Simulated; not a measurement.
# F4V2, r2SCANh: a self-consistent calculation at fixed positions

Program: an electronic-structure code (development build), plane waves with its own PAW datasets. The cell matches entry 1536149 of the Crystallography Open Database, at 0.993 times its volume per atom.

## Input

Lengths are in Å, energies in eV and positions fractional. Keys for the starting density, mixing and convergence are left out.

```yaml
crystal:
  lattice:
    - [4.792203, 0.0, 0.0]
    - [0.0, 4.792203, 0.0]
    - [0.0, 0.0, 3.227727]
  atoms:
    - { symbol: F, position: [0.305, 0.305, 0.0], spin: 0.0 }
    - { symbol: F, position: [0.195, 0.805, 0.5], spin: 0.0 }
    - { symbol: F, position: [0.695, 0.695, 0.0], spin: 0.0 }
    - { symbol: F, position: [0.805, 0.195, 0.5], spin: 0.0 }
    - { symbol: V, position: [0.0, 0.0, 0.0], spin: 2.0 }
    - { symbol: V, position: [0.5, 0.5, 0.5], spin: 2.0 }
kpoints:
  mp_grid: { grid: [2, 2, 3], shift: [0, 0, 0] }
magnetization:
  spin_polarized: true
scf:
  occupations: { method: fermi_dirac }
hamiltonian:
  pseudopotentials: { kind: paw }
  xc: r2scanh
basis:
  ecutwfc: 500
```

## Result

The hybrid ran on the mesh above. Its free energy and density were then corrected to a 4×4×6 mesh, by adding the change that an r2SCAN run showed between the two meshes.

- Free energy: -9078.5940 eV per cell, -1513.0990 eV per atom (its zero depends on the PAW datasets)
- Valence electrons: 54
- k-points at the start of the run: 6
- Spin: collinear
- Total spin moment of the cell: about 6.0 μB

Electrons near each atom are the smooth valence density's integral over a sphere (radii in Å: F 0.96, V 1.40). The spheres may overlap, only waves up to 11 Å⁻¹ are summed, and the values aren't ionic charges. The spin moments are the program's own, from other spheres that don't overlap.

| Atom | Electrons | Spin moment, μB |
|---|---|---|
| F 1 | 6.80 | 0.03 |
| F 2 | 6.80 | 0.03 |
| F 3 | 6.80 | 0.03 |
| F 4 | 6.80 | 0.03 |
| V 5 | 12.24 | 2.28 |
| V 6 | 12.24 | 2.28 |

Long-wave Fourier components of the smooth valence density, as its integral over the cell times exp(-iG·r), in electrons:

| h k l | d, Å | Re | Im |
|---|---|---|---|
| 1 1 0 | 3.389 | 20.7 | 0.00 |
| 1 -1 0 | 3.389 | 20.7 | 0.00 |
| 0 1 1 | 2.677 | 8.51 | 0.00 |
| 0 1 -1 | 2.677 | 8.51 | 0.00 |
| 1 0 1 | 2.677 | 8.51 | 0.00 |
| 1 0 -1 | 2.677 | 8.51 | 0.00 |
| 0 2 0 | 2.396 | -0.48 | 0.00 |
| 2 0 0 | 2.396 | -0.48 | 0.00 |
| 1 1 1 | 2.337 | -16.5 | 0.00 |
| 1 1 -1 | 2.337 | -16.5 | 0.00 |
| 1 -1 1 | 2.337 | 16.5 | 0.00 |
| 1 -1 -1 | 2.337 | 16.5 | 0.00 |
| 1 2 0 | 2.143 | 10.3 | 0.00 |
| 1 -2 0 | 2.143 | -10.3 | 0.00 |

This state isn't known to be the ground state. A hybrid can settle in a wrong state on a partly filled d or f shell, so these values are doubtful.
